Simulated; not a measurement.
# HfCuO3, r2SCAN: a self-consistent calculation at fixed positions

Program: an electronic-structure code (development build), plane waves with its own PAW datasets. The cell is a known structure type with other elements put in, at an estimated volume. It was generated, and needn't be a real material.

## Input

Lengths are in Å, energies in eV and positions fractional. Keys for the starting density, mixing and convergence are left out.

```yaml
crystal:
  lattice:
    - [3.74823471, 0.0, 0.0]
    - [0.0, 3.74823471, 0.0]
    - [0.0, 0.0, 3.74823471]
  atoms:
    - { symbol: Hf, position: [0.0, 0.0, 0.0] }
    - { symbol: Cu, position: [0.5, 0.5, 0.5] }
    - { symbol: O, position: [0.0, 0.5, 0.5] }
    - { symbol: O, position: [0.5, 0.0, 0.5] }
    - { symbol: O, position: [0.5, 0.5, 0.0] }
kpoints:
  mp_grid: { grid: [5, 5, 5], shift: [0.0, 0.0, 0.0] }
magnetization:
  spin_polarized: false
scf:
  occupations: { method: gaussian, width: 0.0415 }
  lower_state_search: "off"
hamiltonian:
  pseudopotentials: { kind: paw }
  xc: r2scan
basis:
  ecutwfc: 500
```

## Result

- Free energy: -24068.8956 eV per cell, -4813.7791 eV per atom (its zero depends on the PAW datasets)
- Energy extrapolated to zero smearing: -24068.8928 eV per cell
- Valence electrons: 63
- k-points at the start of the run: 10
- Spin: not polarised

Electrons near each atom are the smooth valence density's integral over a sphere (radii in Å: Hf 1.40, Cu 1.40, O 0.95). The spheres may overlap, only waves up to 11 Å⁻¹ are summed, and the values aren't ionic charges.

| Atom | Electrons |
|---|---|
| Hf 1 | 23.31 |
| Cu 2 | 20.55 |
| O 3 | 5.71 |
| O 4 | 5.71 |
| O 5 | 5.71 |

Long-wave Fourier components of the smooth valence density, as its integral over the cell times exp(-iG·r), in electrons:

| h k l | d, Å | Re | Im |
|---|---|---|---|
| 0 0 1 | 3.748 | -1.39 | 0.00 |
| 0 1 0 | 3.748 | -1.39 | 0.00 |
| 1 0 0 | 3.748 | -1.39 | 0.00 |
| 0 1 1 | 2.650 | 25.3 | 0.00 |
| 0 1 -1 | 2.650 | 25.3 | 0.00 |
| 1 0 1 | 2.650 | 25.3 | 0.00 |
| 1 0 -1 | 2.650 | 25.3 | 0.00 |
| 1 1 0 | 2.650 | 25.3 | 0.00 |
| 1 -1 0 | 2.650 | 25.3 | 0.00 |
| 1 1 1 | 2.164 | 11.2 | 0.00 |
| 1 1 -1 | 2.164 | 11.2 | 0.00 |
| 1 -1 1 | 2.164 | 11.2 | 0.00 |
| 1 -1 -1 | 2.164 | 11.2 | 0.00 |
| 0 0 2 | 1.874 | 30.3 | 0.00 |

This state isn't known to be the ground state.
